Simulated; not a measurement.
# Cs2Ag2Cl4, HSE06: a self-consistent calculation at fixed positions

Program: an electronic-structure code (development build), plane waves with its own PAW datasets. The cell is a known structure type with other elements put in, at an estimated volume. It was generated, and needn't be a real material.

## Input

Lengths are in Å, energies in eV and positions fractional. Keys for the starting density, mixing and convergence are left out.

```yaml
crystal:
  lattice:
    - [0.0, 4.403018, 0.0]
    - [9.572407, -2.201509, 0.0]
    - [0.0, 0.0, -5.722952]
  atoms:
    - { symbol: Cs, position: [0.583, 0.166, 0.75] }
    - { symbol: Cs, position: [0.417, 0.834, 0.25] }
    - { symbol: Ag, position: [0.2, 0.4, 0.25] }
    - { symbol: Ag, position: [0.8, 0.6, 0.75] }
    - { symbol: Cl, position: [0.929, 0.858, 0.75] }
    - { symbol: Cl, position: [0.071, 0.142, 0.25] }
    - { symbol: Cl, position: [0.22, 0.44, 0.75] }
    - { symbol: Cl, position: [0.78, 0.56, 0.25] }
kpoints:
  mp_grid: { grid: [3, 1, 2], shift: [0, 0, 0] }
magnetization:
  spin_polarized: false
scf:
  occupations: { method: cold, width: 0.0372 }
hamiltonian:
  pseudopotentials: { kind: paw }
  xc: hse06
basis:
  ecutwfc: 420
```

## Result

The hybrid ran on the mesh above. Its free energy and density were then corrected to a 4×2×3 mesh, by adding the change that a PBE run showed between the two meshes.

- Free energy: -30870.1787 eV per cell, -3858.7723 eV per atom (its zero depends on the PAW datasets)
- Valence electrons: 84
- k-points at the start of the run: 4
- Spin: not polarised

Electrons near each atom are the smooth valence density's integral over a sphere (radii in Å: Cs 1.40, Ag 1.40, Cl 1.28). The spheres may overlap, only waves up to 11 Å⁻¹ are summed, and the values aren't ionic charges.

| Atom | Electrons |
|---|---|
| Cs 1 | 6.69 |
| Cs 2 | 6.69 |
| Ag 3 | 17.93 |
| Ag 4 | 17.93 |
| Cl 5 | 6.25 |
| Cl 6 | 6.25 |
| Cl 7 | 6.23 |
| Cl 8 | 6.23 |

Long-wave Fourier components of the smooth valence density, as its integral over the cell times exp(-iG·r), in electrons:

| h k l | d, Å | Re | Im |
|---|---|---|---|
| 0 1 0 | 9.572 | -25.4 | 0.00 |
| 0 1 1 | 4.912 | -13.7 | 0.00 |
| 0 1 -1 | 4.912 | 13.7 | 0.00 |
| 0 2 0 | 4.786 | 9.96 | 0.00 |
| 1 0 0 | 4.291 | 12.0 | 0.00 |
| 1 -1 0 | 4.291 | 12.0 | 0.00 |
| 0 2 1 | 3.671 | 19.5 | 0.00 |
| 0 2 -1 | 3.671 | -19.5 | 0.00 |
| 1 1 0 | 3.624 | -25.8 | 0.00 |
| 1 -2 0 | 3.624 | -25.8 | 0.00 |
| 1 0 1 | 3.433 | -25.5 | 0.00 |
| 1 0 -1 | 3.433 | 25.5 | 0.00 |
| 1 -1 1 | 3.433 | 25.5 | 0.00 |
| 1 -1 -1 | 3.433 | -25.5 | 0.00 |

This state isn't known to be the ground state.
